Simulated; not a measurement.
# Yb3, ωPBEh: a self-consistent calculation at fixed positions

Program: an electronic-structure code (development build), plane waves with its own PAW datasets. The cell is a crystal's, with a point defect. It was generated, and needn't be a real material.

## Input

Lengths are in Å, energies in eV and positions fractional. Keys for the starting density, mixing and convergence are left out.

```yaml
crystal:
  lattice:
    - [4.590685, 2.663346, -0.034986]
    - [-1.509009, 2.626594, -0.02909]
    - [-0.004716, -0.056456, 5.112725]
  atoms:
    - { symbol: Yb, position: [0.156454, 0.501089, 0.246123], spin: 1.0 }
    - { symbol: Yb, position: [0.665599, 0.989635, 0.247883], spin: 1.0 }
    - { symbol: Yb, position: [0.331269, 0.016814, 0.749536], spin: 1.0 }
kpoints:
  mp_grid: { grid: [2, 4, 2], shift: [0, 0, 0] }
magnetization:
  spin_polarized: true
scf:
  occupations: { method: fermi_dirac }
hamiltonian:
  pseudopotentials: { kind: paw }
  xc: wpbeh
basis:
  ecutwfc: 420
```

## Result

The hybrid ran on the mesh above. Its free energy and density were then corrected to a 4×6×4 mesh, by adding the change that a PBE run showed between the two meshes.

- Free energy: -41351.2594 eV per cell, -13783.7531 eV per atom (its zero depends on the PAW datasets)
- Valence electrons: 72
- k-points at the start of the run: 12
- Spin: collinear, with every site's spin moment under 0.01 μB

Electrons near each atom are the smooth valence density's integral over a sphere (radii in Å: Yb 1.40). The spheres may overlap, only waves up to 11 Å⁻¹ are summed, and the values aren't ionic charges.

| Atom | Electrons |
|---|---|
| Yb 1 | 22.47 |
| Yb 2 | 22.36 |
| Yb 3 | 22.32 |

Long-wave Fourier components of the smooth valence density, as its integral over the cell times exp(-iG·r), in electrons:

| h k l | d, Å | Re | Im |
|---|---|---|---|
| 1 0 0 | 5.307 | -9.18 | -17.5 |
| 0 0 1 | 5.112 | 0.72 | -20.6 |
| 1 0 -1 | 3.705 | -16.3 | 9.67 |
| 1 0 1 | 3.658 | 16.5 | -9.84 |
| 0 1 0 | 3.029 | 16.3 | -0.55 |
| 2 0 0 | 2.654 | -21.3 | -14.1 |
| 1 1 0 | 2.635 | -25.5 | 12.7 |
| 0 1 -1 | 2.627 | -2.89 | -15.0 |
| 1 -1 0 | 2.626 | -21.1 | 12.0 |
| 0 1 1 | 2.585 | 2.44 | 14.8 |
| 0 0 2 | 2.556 | -44.6 | -1.21 |
| 2 0 -1 | 2.368 | 37.0 | -5.37 |
| 1 1 -1 | 2.364 | -35.0 | -6.95 |
| 1 -1 1 | 2.345 | 36.5 | 9.01 |

This state isn't known to be the ground state.
